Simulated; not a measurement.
# S8Tb4K2Cu2, PBE: a self-consistent calculation at fixed positions

Program: an electronic-structure code (development build), plane waves with its own PAW datasets. The cell is strained, with displaced atoms. It was generated, and needn't be a real material.

## Input

Lengths are in Å, energies in eV and positions fractional. Keys for the starting density, mixing and convergence are left out.

```yaml
crystal:
  lattice:
    - [3.952394, -0.004134, -0.002824]
    - [1.983191, -6.681709, 0.004429]
    - [0.009759, 0.011931, -13.666165]
  atoms:
    - { symbol: S, position: [0.427937, 0.141434, 0.749142] }
    - { symbol: S, position: [0.50991, 0.844572, 0.229594] }
    - { symbol: Tb, position: [0.366732, 0.245984, 0.935146] }
    - { symbol: Tb, position: [0.663113, 0.737647, 0.428717] }
    - { symbol: Tb, position: [0.596978, 0.74561, 0.052038] }
    - { symbol: Tb, position: [0.375942, 0.279134, 0.568213] }
    - { symbol: K, position: [0.182559, 0.770753, 0.750629] }
    - { symbol: K, position: [0.840789, 0.19984, 0.261597] }
    - { symbol: Cu, position: [0.775475, 0.297109, 0.75254] }
    - { symbol: Cu, position: [0.148419, 0.650326, 0.240754] }
    - { symbol: S, position: [0.26081, 0.458582, 0.381426] }
    - { symbol: S, position: [0.763782, 0.561536, 0.88816] }
    - { symbol: S, position: [0.766565, 0.534025, 0.626261] }
    - { symbol: S, position: [0.320121, 0.47639, 0.128788] }
    - { symbol: S, position: [0.013918, 0.97273, 0.031561] }
    - { symbol: S, position: [0.918497, 0.000245, 0.507525] }
kpoints:
  mp_grid: { grid: [5, 3, 2], shift: [0.0, 0.0, 0.5] }
magnetization:
  spin_polarized: false
scf:
  occupations: { method: fermi_dirac }
  lower_state_search: "off"
hamiltonian:
  pseudopotentials: { kind: paw }
  xc: pbe
basis:
  ecutwfc: 420
```

## Result

- Free energy: -63318.8268 eV per cell, -3957.4267 eV per atom (its zero depends on the PAW datasets)
- Energy extrapolated to zero smearing: -63317.2053 eV per cell
- Valence electrons: 180
- k-points at the start of the run: 15
- Spin: not polarised

Electrons near each atom are the smooth valence density's integral over a sphere (radii in Å: S 1.32, Tb 1.40, K 1.40, Cu 1.40). The spheres may overlap, only waves up to 11 Å⁻¹ are summed, and the values aren't ionic charges.

| Atom | Electrons |
|---|---|
| S 1 | 5.73 |
| S 2 | 5.47 |
| Tb 3 | 16.80 |
| Tb 4 | 16.84 |
| Tb 5 | 17.13 |
| Tb 6 | 16.90 |
| K 7 | 7.87 |
| K 8 | 7.88 |
| Cu 9 | 18.94 |
| Cu 10 | 19.17 |
| S 11 | 5.41 |
| S 12 | 5.37 |
| S 13 | 5.40 |
| S 14 | 5.67 |
| S 15 | 5.47 |
| S 16 | 5.39 |

Long-wave Fourier components of the smooth valence density, as its integral over the cell times exp(-iG·r), in electrons:

| h k l | d, Å | Re | Im |
|---|---|---|---|
| 0 0 1 | 13.666 | 2.48 | 0.04 |
| 0 0 2 | 6.833 | -3.95 | -1.93 |
| 0 1 0 | 6.680 | -20.2 | 0.09 |
| 0 1 -1 | 6.005 | -43.4 | 0.68 |
| 0 1 1 | 5.997 | 49.7 | 7.53 |
| 0 1 -2 | 4.781 | 10.5 | 3.80 |
| 0 1 2 | 4.772 | 12.8 | 4.94 |
| 0 0 3 | 4.555 | 1.54 | -0.72 |
| 1 1 0 | 3.792 | -6.70 | 10.3 |
| 1 0 0 | 3.788 | -20.2 | 2.77 |
| 0 1 -3 | 3.767 | -24.0 | 6.26 |
| 0 1 3 | 3.760 | 26.7 | -6.45 |
| 1 1 1 | 3.655 | 9.87 | -1.33 |
| 1 1 -1 | 3.653 | -7.29 | -12.4 |

This state isn't known to be the ground state.
